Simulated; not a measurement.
# Ga8Na2, a composed functional: a self-consistent calculation at fixed positions

Program: an electronic-structure code (development build), plane waves with its own PAW datasets. The cell is a slab in vacuum. It was generated, and needn't be a real material.

## Input

Lengths are in Å, energies in eV and positions fractional. Keys for the starting density, mixing and convergence are left out.

```yaml
crystal:
  lattice:
    - [4.292197, 0.0, 0.0]
    - [-0.059247, 4.358015, 0.0]
    - [0.0, 0.0, 18.58]
  atoms:
    - { symbol: Ga, position: [0.67671, 0.650591, 0.179901] }
    - { symbol: Ga, position: [0.993592, 0.206677, 0.491429] }
    - { symbol: Ga, position: [0.696537, 0.706998, 0.05356] }
    - { symbol: Ga, position: [0.068331, 0.231694, 0.356469] }
    - { symbol: Na, position: [0.154748, 0.196279, 0.111369] }
    - { symbol: Na, position: [0.542689, 0.748562, 0.418624] }
    - { symbol: Ga, position: [0.088877, 0.725513, 0.274998] }
    - { symbol: Ga, position: [0.539298, 0.245607, 0.573829] }
    - { symbol: Ga, position: [0.599912, 0.247484, 0.266958] }
    - { symbol: Ga, position: [0.972056, 0.701227, 0.575866] }
kpoints:
  mp_grid: { grid: [4, 4, 1], shift: [0.0, 0.0, 0.0] }
magnetization:
  spin_polarized: false
scf:
  occupations: { method: fermi_dirac }
  lower_state_search: "off"
hamiltonian:
  pseudopotentials: { kind: paw }
  xc: { exchange: r2scan, correlation: pbesol }
basis:
  ecutwfc: 500
```

## Result

- Free energy: -33341.4932 eV per cell, -3334.1493 eV per atom (its zero depends on the PAW datasets)
- Energy extrapolated to zero smearing: -33341.4110 eV per cell
- Valence electrons: 122
- k-points at the start of the run: 10
- Spin: not polarised

Electrons near each atom are the smooth valence density's integral over a sphere (radii in Å: Ga 1.40, Na 1.40). The spheres may overlap, only waves up to 11 Å⁻¹ are summed, and the values aren't ionic charges.

| Atom | Electrons |
|---|---|
| Ga 1 | 12.18 |
| Ga 2 | 12.06 |
| Ga 3 | 11.79 |
| Ga 4 | 12.06 |
| Na 5 | 8.21 |
| Na 6 | 8.22 |
| Ga 7 | 11.96 |
| Ga 8 | 11.81 |
| Ga 9 | 11.95 |
| Ga 10 | 11.78 |

Long-wave Fourier components of the smooth valence density, as its integral over the cell times exp(-iG·r), in electrons:

| h k l | d, Å | Re | Im |
|---|---|---|---|
| 0 0 1 | 18.580 | -30.4 | -50.5 |
| 0 0 2 | 9.290 | 7.83 | -18.5 |
| 0 0 3 | 6.193 | -5.24 | 15.8 |
| 0 0 4 | 4.645 | 2.66 | -29.8 |
| 0 1 0 | 4.358 | -7.01 | -2.09 |
| 1 0 0 | 4.292 | 9.67 | 16.6 |
| 0 1 1 | 4.243 | -2.80 | 22.3 |
| 0 1 -1 | 4.243 | -5.53 | 14.3 |
| 1 0 1 | 4.182 | -8.86 | 3.60 |
| 1 0 -1 | 4.182 | -17.0 | 7.75 |
| 0 1 2 | 3.946 | 13.9 | 4.78 |
| 0 1 -2 | 3.946 | -5.26 | -9.88 |
| 1 0 2 | 3.896 | 18.8 | 11.5 |
| 1 0 -2 | 3.896 | -8.53 | -1.63 |

This state isn't known to be the ground state.
